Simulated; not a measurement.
# Cd2H4O4, PBE: a self-consistent calculation at fixed positions

Program: an electronic-structure code (development build), plane waves with its own PAW datasets. The cell is a slab in vacuum. It was generated, and needn't be a real material.

## Input

Lengths are in Å, energies in eV and positions fractional. Keys for the starting density, mixing and convergence are left out.

```yaml
crystal:
  lattice:
    - [6.192795, 0.0, 0.0]
    - [0.978855, 3.352254, 0.0]
    - [0.0, 0.0, 16.293952]
  atoms:
    - { symbol: Cd, position: [0.705131, 0.713341, 0.272469] }
    - { symbol: Cd, position: [0.775693, 0.133928, 0.052481] }
    - { symbol: H, position: [0.994915, 0.047235, 0.216787] }
    - { symbol: H, position: [0.490847, 0.770012, 0.117783] }
    - { symbol: H, position: [0.249687, 0.729842, 0.164441] }
    - { symbol: O, position: [0.05479, 0.454918, 0.04355] }
    - { symbol: O, position: [0.848745, 0.112995, 0.193872] }
    - { symbol: O, position: [0.523208, 0.73809, 0.059545] }
    - { symbol: H, position: [0.304188, 0.158207, 0.212866] }
    - { symbol: O, position: [0.325567, 0.824707, 0.221794] }
kpoints:
  mp_grid: { grid: [3, 5, 1], shift: [0.0, 0.0, 0.0] }
magnetization:
  spin_polarized: false
scf:
  occupations: { method: fermi_dirac }
  lower_state_search: "off"
hamiltonian:
  pseudopotentials: { kind: paw }
  xc: pbe
basis:
  ecutwfc: 420
```

## Result

- Free energy: -18836.3680 eV per cell, -1883.6368 eV per atom (its zero depends on the PAW datasets)
- Energy extrapolated to zero smearing: -18836.2687 eV per cell
- Valence electrons: 68
- k-points at the start of the run: 8
- Spin: not polarised

Electrons near each atom are the smooth valence density's integral over a sphere (radii in Å: Cd 1.40, H 0.66, O 0.95). The spheres may overlap, only waves up to 11 Å⁻¹ are summed, and the values aren't ionic charges.

| Atom | Electrons |
|---|---|
| Cd 1 | 18.58 |
| Cd 2 | 18.56 |
| H 3 | 1.13 |
| H 4 | 1.08 |
| H 5 | 0.69 |
| O 6 | 5.29 |
| O 7 | 5.80 |
| O 8 | 5.73 |
| H 9 | 0.69 |
| O 10 | 5.72 |

Long-wave Fourier components of the smooth valence density, as its integral over the cell times exp(-iG·r), in electrons:

| h k l | d, Å | Re | Im |
|---|---|---|---|
| 0 0 1 | 16.294 | 31.9 | -44.3 |
| 0 0 2 | 8.147 | -5.56 | -21.4 |
| 1 0 0 | 5.945 | -1.86 | 31.4 |
| 1 0 1 | 5.585 | 23.6 | 16.8 |
| 1 0 -1 | 5.585 | -16.6 | 8.90 |
| 0 0 3 | 5.431 | 13.2 | 0.17 |
| 1 0 2 | 4.802 | 11.9 | -4.21 |
| 1 0 -2 | 4.802 | 0.80 | 1.07 |
| 0 0 4 | 4.074 | 24.6 | -23.8 |
| 1 0 3 | 4.010 | 0.12 | 8.72 |
| 1 0 -3 | 4.010 | -1.56 | 17.9 |
| 1 0 4 | 3.360 | 18.7 | 14.4 |
| 1 0 -4 | 3.360 | -21.7 | 9.43 |
| 0 1 0 | 3.352 | 8.01 | 8.41 |

This state isn't known to be the ground state.
